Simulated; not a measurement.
# FeAs, r2SCAN: a self-consistent calculation at fixed positions

Program: an electronic-structure code (development build), plane waves with its own PAW datasets. The cell is a known structure type with other elements put in, then strained and with its atoms displaced. It was generated, and needn't be a real material.

## Input

Lengths are in Å, energies in eV and positions fractional. Keys for the starting density, mixing and convergence are left out.

```yaml
crystal:
  lattice:
    - [0.012957, 2.664688, 2.642833]
    - [2.576749, 0.060567, 2.595224]
    - [2.60971, 2.65004, 0.027605]
  atoms:
    - { symbol: Fe, position: [0.5271, 0.435631, 0.519973] }
    - { symbol: As, position: [0.029341, 0.942497, 0.022413] }
kpoints:
  mp_grid: { grid: [6, 6, 6], shift: [0.5, 0.0, 0.5] }
magnetization:
  spin_polarized: false
scf:
  occupations: { method: fermi_dirac }
  lower_state_search: "off"
hamiltonian:
  pseudopotentials: { kind: paw }
  xc: r2scan
basis:
  ecutwfc: 500
```

## Result

- Free energy: -9348.6911 eV per cell, -4674.3455 eV per atom (its zero depends on the PAW datasets)
- Energy extrapolated to zero smearing: -9348.6199 eV per cell
- Valence electrons: 31
- k-points at the start of the run: 108
- Spin: not polarised

Electrons near each atom are the smooth valence density's integral over a sphere (radii in Å: Fe 1.40, As 1.40). The spheres may overlap, only waves up to 11 Å⁻¹ are summed, and the values aren't ionic charges.

| Atom | Electrons |
|---|---|
| Fe 1 | 15.40 |
| As 2 | 14.05 |

Long-wave Fourier components of the smooth valence density, as its integral over the cell times exp(-iG·r), in electrons:

| h k l | d, Å | Re | Im |
|---|---|---|---|
| 1 1 1 | 3.048 | -1.33 | -0.90 |
| 1 0 0 | 3.028 | -1.40 | 0.09 |
| 0 0 1 | 3.006 | -1.41 | 0.02 |
| 0 1 0 | 2.955 | -1.13 | -0.96 |
| 1 0 1 | 2.626 | 18.7 | -5.96 |
| 1 1 0 | 2.604 | 19.0 | 4.02 |
| 0 1 1 | 2.586 | 18.7 | 4.83 |
| 2 1 1 | 1.876 | 14.5 | -1.47 |
| 1 1 2 | 1.859 | 14.4 | -0.82 |
| 1 0 -1 | 1.843 | 14.3 | -0.63 |
| 1 2 1 | 1.828 | 12.7 | 6.29 |
| 1 -1 0 | 1.827 | 12.0 | -7.55 |
| 0 1 -1 | 1.823 | 12.3 | 7.00 |
| 2 1 2 | 1.599 | -1.14 | -0.36 |

This state isn't known to be the ground state.
